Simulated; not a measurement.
# Ru2O4, PBE: a self-consistent calculation at fixed positions

Program: an electronic-structure code (development build), plane waves with its own PAW datasets. The cell is a known structure type with other elements put in, at an estimated volume. It was generated, and needn't be a real material.

## Input

Lengths are in Å, energies in eV and positions fractional. Keys for the starting density, mixing and convergence are left out.

```yaml
crystal:
  lattice:
    - [4.63887604, 0.0, 0.0]
    - [0.0, 4.63887604, 0.0]
    - [0.0, 0.0, 3.04937294]
  atoms:
    - { symbol: Ru, position: [0.0, 0.0, 0.0], spin: 4.0 }
    - { symbol: Ru, position: [0.5, 0.5, 0.5], spin: 4.0 }
    - { symbol: O, position: [0.304, 0.304, 0.0] }
    - { symbol: O, position: [0.696, 0.696, 0.0] }
    - { symbol: O, position: [0.804, 0.196, 0.5] }
    - { symbol: O, position: [0.196, 0.804, 0.5] }
kpoints:
  mp_grid: { grid: [4, 4, 6], shift: [0.5, 0.5, 0.0] }
magnetization:
  spin_polarized: true
scf:
  occupations: { method: gaussian, width: 0.0102 }
  lower_state_search: "off"
hamiltonian:
  pseudopotentials: { kind: paw }
  xc: pbe
basis:
  ecutwfc: 420
```

## Result

- Free energy: -14023.2829 eV per cell, -2337.2138 eV per atom (its zero depends on the PAW datasets)
- Energy extrapolated to zero smearing: -14023.2829 eV per cell
- Valence electrons: 56
- k-points at the start of the run: 12
- Spin: collinear
- Total spin moment of the cell: about -0.4 μB

Electrons near each atom are the smooth valence density's integral over a sphere (radii in Å: Ru 1.40, O 0.95). The spheres may overlap, only waves up to 11 Å⁻¹ are summed, and the values aren't ionic charges. The spin moments are the program's own, from other spheres that don't overlap.

| Atom | Electrons | Spin moment, μB |
|---|---|---|
| Ru 1 | 15.66 | -0.12 |
| Ru 2 | 15.66 | -0.12 |
| O 3 | 5.70 | -0.02 |
| O 4 | 5.70 | -0.02 |
| O 5 | 5.70 | -0.02 |
| O 6 | 5.70 | -0.02 |

Long-wave Fourier components of the smooth valence density, as its integral over the cell times exp(-iG·r), in electrons:

| h k l | d, Å | Re | Im |
|---|---|---|---|
| 1 1 0 | 3.280 | 22.4 | 0.00 |
| 1 -1 0 | 3.280 | 22.4 | 0.00 |
| 0 1 1 | 2.548 | 10.9 | 0.00 |
| 0 1 -1 | 2.548 | 10.9 | 0.00 |
| 1 0 1 | 2.548 | 10.9 | 0.00 |
| 1 0 -1 | 2.548 | 10.9 | 0.00 |
| 0 2 0 | 2.319 | 3.38 | 0.00 |
| 2 0 0 | 2.319 | 3.38 | 0.00 |
| 1 1 1 | 2.233 | -12.1 | 0.00 |
| 1 1 -1 | 2.233 | -12.1 | 0.00 |
| 1 -1 1 | 2.233 | 12.1 | 0.00 |
| 1 -1 -1 | 2.233 | 12.1 | 0.00 |
| 1 2 0 | 2.075 | 7.50 | 0.00 |
| 1 -2 0 | 2.075 | -7.50 | 0.00 |

This state isn't known to be the ground state.
